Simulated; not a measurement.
# HgIO6H3As2Na6, PBE: a self-consistent calculation at fixed positions

Program: an electronic-structure code (development build), plane waves with its own PAW datasets. The cell is a stack of two films. It was generated, and needn't be a real material.

## Input

Lengths are in Å, energies in eV and positions fractional. Keys for the starting density, mixing and convergence are left out.

```yaml
crystal:
  lattice:
    - [5.219319, -0.01207, -0.128923]
    - [2.343383, -4.300557, -0.02733]
    - [-0.334021, -0.093682, 13.574408]
  atoms:
    - { symbol: Hg, position: [0.678186, 0.694455, 0.359303] }
    - { symbol: I, position: [0.995318, 0.197244, 0.139672] }
    - { symbol: O, position: [0.020854, 0.468805, 0.258881] }
    - { symbol: O, position: [0.309514, 0.166002, 0.088715] }
    - { symbol: O, position: [0.677568, 0.157265, 0.224591] }
    - { symbol: H, position: [0.739229, 0.343545, 0.241942] }
    - { symbol: O, position: [0.95381, 0.909676, 0.044117] }
    - { symbol: O, position: [0.708587, 0.520068, 0.063007] }
    - { symbol: H, position: [0.703969, 0.593899, 0.138034] }
    - { symbol: O, position: [0.229025, 0.831319, 0.234625] }
    - { symbol: H, position: [0.186623, 0.909449, 0.310271] }
    - { symbol: As, position: [0.385454, 0.599359, 0.601371] }
    - { symbol: As, position: [0.7302, 0.94977, 0.877705] }
    - { symbol: Na, position: [0.733019, 0.95738, 0.452601] }
    - { symbol: Na, position: [0.059986, 0.312937, 0.740341] }
    - { symbol: Na, position: [0.72366, 0.961143, 0.667665] }
    - { symbol: Na, position: [0.068953, 0.278047, 0.949591] }
    - { symbol: Na, position: [0.063398, 0.277988, 0.531608] }
    - { symbol: Na, position: [0.370464, 0.626427, 0.804938] }
kpoints:
  mp_grid: { grid: [4, 4, 2], shift: [0.5, 0.5, 0.0] }
magnetization:
  spin_polarized: false
scf:
  occupations: { method: fermi_dirac }
  lower_state_search: "off"
hamiltonian:
  pseudopotentials: { kind: paw }
  xc: pbe
basis:
  ecutwfc: 420
```

## Result

- Free energy: -43392.3457 eV per cell, -2283.8077 eV per atom (its zero depends on the PAW datasets)
- Energy extrapolated to zero smearing: -43392.2743 eV per cell
- Valence electrons: 160
- k-points at the start of the run: 16
- Spin: not polarised

Electrons near each atom are the smooth valence density's integral over a sphere (radii in Å: Hg 1.40, I 1.40, O 0.95, H 0.66, As 1.40, Na 1.40). The spheres may overlap, only waves up to 11 Å⁻¹ are summed, and the values aren't ionic charges.

| Atom | Electrons |
|---|---|
| Hg 1 | 18.90 |
| I 2 | 16.34 |
| O 3 | 5.53 |
| O 4 | 5.77 |
| O 5 | 5.61 |
| H 6 | 0.85 |
| O 7 | 5.54 |
| O 8 | 5.82 |
| H 9 | 0.88 |
| O 10 | 5.70 |
| H 11 | 0.81 |
| As 12 | 13.93 |
| As 13 | 13.78 |
| Na 14 | 9.68 |
| Na 15 | 8.29 |
| Na 16 | 8.37 |
| Na 17 | 8.52 |
| Na 18 | 8.32 |
| Na 19 | 8.37 |

Long-wave Fourier components of the smooth valence density, as its integral over the cell times exp(-iG·r), in electrons:

| h k l | d, Å | Re | Im |
|---|---|---|---|
| 0 0 1 | 13.561 | 4.13 | -9.55 |
| 0 0 2 | 6.780 | -6.37 | -7.79 |
| 1 0 0 | 4.573 | 13.8 | 20.5 |
| 0 0 3 | 4.520 | -3.56 | 1.77 |
| 1 0 -1 | 4.400 | 6.95 | 6.34 |
| 1 1 0 | 4.340 | -9.14 | -15.6 |
| 0 1 0 | 4.295 | 5.67 | -0.29 |
| 1 0 1 | 4.269 | 30.5 | -12.8 |
| 1 1 -1 | 4.174 | 24.9 | -8.93 |
| 0 1 1 | 4.111 | 10.1 | -22.3 |
| 1 1 1 | 4.094 | -17.8 | 1.02 |
| 0 1 -1 | 4.078 | 14.0 | -18.8 |
| 1 0 -2 | 3.882 | 28.1 | 14.4 |
| 1 1 -2 | 3.712 | 2.76 | 23.3 |

This state isn't known to be the ground state.
